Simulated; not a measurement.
# Mn2Lu4Se8, r2SCAN: a self-consistent calculation at fixed positions

Program: an electronic-structure code (development build), plane waves with its own PAW datasets. The cell is a known structure type with other elements put in, at an estimated volume. It was generated, and needn't be a real material.

## Input

Lengths are in Å, energies in eV and positions fractional. Keys for the starting density, mixing and convergence are left out.

```yaml
crystal:
  lattice:
    - [0.0, 5.685115, 5.685115]
    - [5.685115, 0.0, 5.685115]
    - [5.685115, 5.685115, 0.0]
  atoms:
    - { symbol: Mn, position: [0.0, 0.0, 0.0] }
    - { symbol: Mn, position: [0.25, 0.25, 0.25] }
    - { symbol: Lu, position: [0.625, 0.625, 0.625] }
    - { symbol: Lu, position: [0.125, 0.625, 0.625] }
    - { symbol: Lu, position: [0.625, 0.625, 0.125] }
    - { symbol: Lu, position: [0.625, 0.125, 0.625] }
    - { symbol: Se, position: [0.373, 0.373, 0.373] }
    - { symbol: Se, position: [0.369, 0.877, 0.877] }
    - { symbol: Se, position: [0.373, 0.373, 0.881] }
    - { symbol: Se, position: [0.877, 0.369, 0.877] }
    - { symbol: Se, position: [0.881, 0.373, 0.373] }
    - { symbol: Se, position: [0.877, 0.877, 0.877] }
    - { symbol: Se, position: [0.373, 0.881, 0.373] }
    - { symbol: Se, position: [0.877, 0.877, 0.369] }
kpoints:
  mp_grid: { grid: [3, 3, 3], shift: [0.0, 0.0, 0.0] }
magnetization:
  spin_polarized: false
scf:
  occupations: { method: fermi_dirac, width: 0.0613 }
  lower_state_search: "off"
hamiltonian:
  pseudopotentials: { kind: paw }
  xc: r2scan
basis:
  ecutwfc: 500
```

## Result

- Free energy: -110624.4308 eV per cell, -7901.7451 eV per atom (its zero depends on the PAW datasets)
- Energy extrapolated to zero smearing: -110624.3644 eV per cell
- Valence electrons: 258
- k-points at the start of the run: 4
- Spin: not polarised

Electrons near each atom are the smooth valence density's integral over a sphere (radii in Å: Mn 1.40, Lu 1.40, Se 1.40). The spheres may overlap, only waves up to 11 Å⁻¹ are summed, and the values aren't ionic charges.

| Atom | Electrons |
|---|---|
| Mn 1 | 14.35 |
| Mn 2 | 14.35 |
| Lu 3 | 22.68 |
| Lu 4 | 22.68 |
| Lu 5 | 22.68 |
| Lu 6 | 22.68 |
| Se 7 | 15.16 |
| Se 8 | 15.16 |
| Se 9 | 15.16 |
| Se 10 | 15.16 |
| Se 11 | 15.16 |
| Se 12 | 15.16 |
| Se 13 | 15.16 |
| Se 14 | 15.16 |

Long-wave Fourier components of the smooth valence density, as its integral over the cell times exp(-iG·r), in electrons:

| h k l | d, Å | Re | Im |
|---|---|---|---|
| 0 1 0 | 6.565 | -16.7 | 16.7 |
| 1 0 0 | 6.565 | -16.7 | 16.7 |
| 1 1 1 | 6.565 | -16.7 | -16.7 |
| 0 0 1 | 6.565 | -16.7 | 16.7 |
| 1 2 1 | 4.020 | 23.8 | 0.00 |
| 2 1 1 | 4.020 | 23.8 | 0.00 |
| 0 1 -1 | 4.020 | 23.8 | 0.00 |
| 1 0 -1 | 4.020 | 23.8 | 0.00 |
| 1 1 2 | 4.020 | 23.8 | 0.00 |
| 1 -1 0 | 4.020 | 23.8 | 0.00 |
| 0 2 1 | 3.428 | 37.5 | 37.5 |
| 1 2 2 | 3.428 | 37.5 | -37.5 |
| 2 0 1 | 3.428 | 37.5 | 37.5 |
| 2 1 2 | 3.428 | 37.5 | -37.5 |

This state isn't known to be the ground state.
